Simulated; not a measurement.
# Li8As7, PBE: a self-consistent calculation at fixed positions

Program: an electronic-structure code (development build), plane waves with its own PAW datasets. The cell is a crystal's, with a point defect. It was generated, and needn't be a real material.

## Input

Lengths are in Å, energies in eV and positions fractional. Keys for the starting density, mixing and convergence are left out.

```yaml
crystal:
  lattice:
    - [5.741965, 0.017476, -0.054343]
    - [0.015816, 5.196518, -0.167075]
    - [0.769517, -0.300277, 9.307701]
  atoms:
    - { symbol: Li, position: [0.952937, 0.442588, 0.351954] }
    - { symbol: Li, position: [0.625383, 0.889793, 0.176968] }
    - { symbol: Li, position: [0.034598, 0.589124, 0.682976] }
    - { symbol: Li, position: [0.385085, 0.113067, 0.83657] }
    - { symbol: Li, position: [0.202572, 0.670321, 0.005195] }
    - { symbol: Li, position: [0.311731, 0.168025, 0.456811] }
    - { symbol: Li, position: [0.857748, 0.296826, 0.977514] }
    - { symbol: Li, position: [0.610969, 0.815408, 0.531231] }
    - { symbol: As, position: [0.986936, 0.958043, 0.311761] }
    - { symbol: As, position: [1.2e-05, 0.091958, 0.723101] }
    - { symbol: As, position: [0.524661, 0.596356, 0.804447] }
    - { symbol: As, position: [0.19749, 0.120915, 0.091489] }
    - { symbol: As, position: [0.257576, 0.601513, 0.409087] }
    - { symbol: As, position: [0.794248, 0.835347, 0.898436] }
    - { symbol: As, position: [0.671979, 0.378649, 0.607179] }
kpoints:
  mp_grid: { grid: [3, 4, 2], shift: [0.0, 0.5, 0.0] }
magnetization:
  spin_polarized: false
scf:
  occupations: { method: fermi_dirac }
  lower_state_search: "off"
hamiltonian:
  pseudopotentials: { kind: paw }
  xc: pbe
basis:
  ecutwfc: 420
```

## Result

- Free energy: -35634.2999 eV per cell, -2375.6200 eV per atom (its zero depends on the PAW datasets)
- Energy extrapolated to zero smearing: -35634.2338 eV per cell
- Valence electrons: 129
- k-points at the start of the run: 12
- Spin: not polarised

Electrons near each atom are the smooth valence density's integral over a sphere (radii in Å: Li 1.40, As 1.40). The spheres may overlap, only waves up to 11 Å⁻¹ are summed, and the values aren't ionic charges.

| Atom | Electrons |
|---|---|
| Li 1 | 3.23 |
| Li 2 | 2.55 |
| Li 3 | 2.87 |
| Li 4 | 2.77 |
| Li 5 | 2.75 |
| Li 6 | 2.79 |
| Li 7 | 2.80 |
| Li 8 | 2.71 |
| As 9 | 14.03 |
| As 10 | 14.06 |
| As 11 | 14.52 |
| As 12 | 14.02 |
| As 13 | 14.06 |
| As 14 | 14.37 |
| As 15 | 14.23 |

Long-wave Fourier components of the smooth valence density, as its integral over the cell times exp(-iG·r), in electrons:

| h k l | d, Å | Re | Im |
|---|---|---|---|
| 0 0 1 | 9.300 | -2.79 | 16.5 |
| 1 0 0 | 5.727 | 15.2 | 0.67 |
| 0 1 0 | 5.188 | 8.56 | 4.96 |
| 1 0 1 | 5.044 | -25.1 | -12.5 |
| 1 0 -1 | 4.724 | 26.8 | 15.9 |
| 0 1 -1 | 4.661 | 17.0 | 15.8 |
| 0 0 2 | 4.650 | -9.60 | 13.8 |
| 0 1 1 | 4.411 | 19.9 | -8.32 |
| 1 1 0 | 3.866 | 25.9 | -8.17 |
| 1 -1 0 | 3.824 | 36.6 | 6.46 |
| 1 0 2 | 3.747 | -9.25 | -4.60 |
| 1 -1 1 | 3.663 | 16.9 | 11.1 |
| 0 1 -2 | 3.579 | 22.1 | 2.93 |
| 1 1 1 | 3.572 | -9.62 | 0.08 |

This state isn't known to be the ground state.
